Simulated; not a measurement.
# ZrSe, PBE: a self-consistent calculation at fixed positions

Program: an electronic-structure code (development build), plane waves with its own PAW datasets. The cell is a crystal's, with a point defect. It was generated, and needn't be a real material.

## Input

Lengths are in Å, energies in eV and positions fractional. Keys for the starting density, mixing and convergence are left out.

```yaml
crystal:
  lattice:
    - [1.800886, 3.142201, -0.004059]
    - [-1.820992, 3.153809, 0.007195]
    - [-0.018137, 0.002918, 5.842351]
  atoms:
    - { symbol: Zr, position: [0.983137, 0.968018, 0.003728] }
    - { symbol: Se, position: [0.63668, 0.65299, 0.734824] }
kpoints:
  mp_grid: { grid: [6, 6, 3], shift: [0.0, 0.5, 0.5] }
magnetization:
  spin_polarized: false
scf:
  occupations: { method: fermi_dirac }
  lower_state_search: "off"
hamiltonian:
  pseudopotentials: { kind: paw }
  xc: pbe
basis:
  ecutwfc: 420
```

## Result

- Free energy: -9653.4973 eV per cell, -4826.7487 eV per atom (its zero depends on the PAW datasets)
- Energy extrapolated to zero smearing: -9653.4374 eV per cell
- Valence electrons: 28
- k-points at the start of the run: 54
- Spin: not polarised

Electrons near each atom are the smooth valence density's integral over a sphere (radii in Å: Zr 1.40, Se 1.40). The spheres may overlap, only waves up to 11 Å⁻¹ are summed, and the values aren't ionic charges.

| Atom | Electrons |
|---|---|
| Zr 1 | 9.97 |
| Se 2 | 15.12 |

Long-wave Fourier components of the smooth valence density, as its integral over the cell times exp(-iG·r), in electrons:

| h k l | d, Å | Re | Im |
|---|---|---|---|
| 0 0 1 | 5.842 | 8.24 | 14.1 |
| 0 1 0 | 3.148 | -0.46 | 10.4 |
| 1 1 0 | 3.148 | 3.02 | -9.00 |
| 1 0 0 | 3.131 | -1.29 | 9.07 |
| 0 0 2 | 2.921 | -4.61 | -2.11 |
| 0 1 1 | 2.778 | -2.67 | -5.64 |
| 1 1 1 | 2.772 | 15.3 | 0.00 |
| 1 1 -1 | 2.770 | -4.67 | 5.09 |
| 1 0 -1 | 2.765 | 13.7 | 6.54 |
| 0 1 -1 | 2.765 | 14.2 | 6.15 |
| 1 0 1 | 2.754 | -1.87 | -6.88 |
| 0 1 2 | 2.148 | 9.58 | -5.30 |
| 1 1 2 | 2.142 | 4.14 | 9.21 |
| 1 0 -2 | 2.141 | 7.84 | -6.56 |

This state isn't known to be the ground state.
